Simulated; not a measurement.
# Mg2B2, a composed functional: a self-consistent calculation at fixed positions

Program: an electronic-structure code (development build), plane waves with its own PAW datasets. The cell is a known structure type with other elements put in, at an estimated volume. It was generated, and needn't be a real material.

## Input

Lengths are in Å, energies in eV and positions fractional. Keys for the starting density, mixing and convergence are left out.

```yaml
crystal:
  lattice:
    - [1.720391, 2.979802, 0.0]
    - [-1.720391, 2.979802, 0.0]
    - [0.0, 0.0, 4.158039]
  atoms:
    - { symbol: Mg, position: [0.3333, 0.3334, 0.25] }
    - { symbol: Mg, position: [0.6666, 0.6667, 0.75] }
    - { symbol: B, position: [0.0, 0.0, 0.0] }
    - { symbol: B, position: [0.0, 0.0, 0.5] }
kpoints:
  mp_grid: { grid: [4, 4, 3], shift: [0, 0, 0] }
magnetization:
  spin_polarized: false
scf:
  occupations: { method: cold, width: 0.0555 }
hamiltonian:
  pseudopotentials: { kind: paw }
  xc:
    exchange: pbe
    correlation: pbe
    exx: { coeff: 0.319, omega: 0.19 }
basis:
  ecutwfc: 420
```

## Result

The hybrid ran on the mesh above. Its free energy and density were then corrected to a 6×6×4 mesh, by adding the change that a PBE run showed between the two meshes.

- Free energy: -4156.6393 eV per cell, -1039.1598 eV per atom (its zero depends on the PAW datasets)
- Valence electrons: 26
- k-points at the start of the run: 14
- Spin: not polarised

Electrons near each atom are the smooth valence density's integral over a sphere (radii in Å: Mg 1.40, B 1.15). The spheres may overlap, only waves up to 11 Å⁻¹ are summed, and the values aren't ionic charges.

| Atom | Electrons |
|---|---|
| Mg 1 | 9.74 |
| Mg 2 | 9.74 |
| B 3 | 2.82 |
| B 4 | 2.82 |

Long-wave Fourier components of the smooth valence density, as its integral over the cell times exp(-iG·r), in electrons:

| h k l | d, Å | Re | Im |
|---|---|---|---|
| 0 1 0 | 2.980 | -4.37 | 0.00 |
| 1 0 0 | 2.980 | -4.37 | 0.00 |
| 1 1 0 | 2.980 | -4.36 | 0.00 |
| 0 1 1 | 2.422 | -11.1 | 0.00 |
| 0 1 -1 | 2.422 | 11.1 | 0.00 |
| 1 0 1 | 2.422 | -11.1 | 0.00 |
| 1 0 -1 | 2.422 | 11.1 | 0.00 |
| 1 1 1 | 2.422 | 11.1 | 0.00 |
| 1 1 -1 | 2.422 | -11.1 | 0.00 |
| 0 0 2 | 2.079 | -10.7 | 0.00 |
| 1 -1 0 | 1.720 | 10.6 | 0.01 |
| 1 2 0 | 1.720 | 10.6 | 0.00 |
| 2 1 0 | 1.720 | 10.6 | 0.00 |
| 0 1 2 | 1.705 | 5.48 | 0.00 |

This state isn't known to be the ground state.
